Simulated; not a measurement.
# H3ZrCe, PBE: a self-consistent calculation at fixed positions

Program: an electronic-structure code (development build), plane waves with its own PAW datasets. The cell is disordered. It was generated, and needn't be a real material.

## Input

Lengths are in Å, energies in eV and positions fractional. Keys for the starting density, mixing and convergence are left out.

```yaml
crystal:
  lattice:
    - [4.584152, -0.50162, -0.172301]
    - [0.443034, 3.401616, 0.345867]
    - [0.50867, 0.037039, 4.032567]
  atoms:
    - { symbol: H, position: [0.65803, 0.221537, 0.730913] }
    - { symbol: H, position: [0.051614, 0.874699, 0.238276] }
    - { symbol: H, position: [0.250336, 0.51008, 0.183277] }
    - { symbol: Zr, position: [0.064097, 0.477164, 0.674981] }
    - { symbol: Ce, position: [0.556164, 0.984258, 0.265701] }
kpoints:
  mp_grid: { grid: [4, 5, 5], shift: [0.5, 0.0, 0.0] }
magnetization:
  spin_polarized: false
scf:
  occupations: { method: fermi_dirac }
  lower_state_search: "off"
hamiltonian:
  pseudopotentials: { kind: paw }
  xc: pbe
basis:
  ecutwfc: 420
```

## Result

- Free energy: -10807.5130 eV per cell, -2161.5026 eV per atom (its zero depends on the PAW datasets)
- Energy extrapolated to zero smearing: -10807.4198 eV per cell
- Valence electrons: 27
- k-points at the start of the run: 50
- Spin: not polarised

Electrons near each atom are the smooth valence density's integral over a sphere (radii in Å: H 0.66, Zr 1.40, Ce 1.40). The spheres may overlap, only waves up to 11 Å⁻¹ are summed, and the values aren't ionic charges.

| Atom | Electrons |
|---|---|
| H 1 | 0.67 |
| H 2 | 0.64 |
| H 3 | 0.68 |
| Zr 4 | 10.00 |
| Ce 5 | 9.48 |

Long-wave Fourier components of the smooth valence density, as its integral over the cell times exp(-iG·r), in electrons:

| h k l | d, Å | Re | Im |
|---|---|---|---|
| 1 0 0 | 4.597 | 0.96 | -1.10 |
| 0 0 1 | 4.019 | -3.98 | -0.54 |
| 0 1 0 | 3.421 | -1.16 | -0.61 |
| 1 0 1 | 3.162 | 0.28 | 9.29 |
| 1 0 -1 | 2.906 | -3.96 | -7.12 |
| 0 1 1 | 2.780 | 4.02 | -7.89 |
| 1 1 0 | 2.752 | -7.71 | 3.73 |
| 1 -1 0 | 2.737 | -8.26 | 4.15 |
| 0 1 -1 | 2.459 | -0.41 | 7.04 |
| 1 1 1 | 2.449 | 2.37 | -1.51 |
| 1 -1 -1 | 2.315 | 2.47 | 0.77 |
| 2 0 0 | 2.299 | 4.30 | -5.30 |
| 1 -1 1 | 2.213 | 1.20 | -2.39 |
| 1 1 -1 | 2.127 | 1.71 | 0.97 |

This state isn't known to be the ground state.
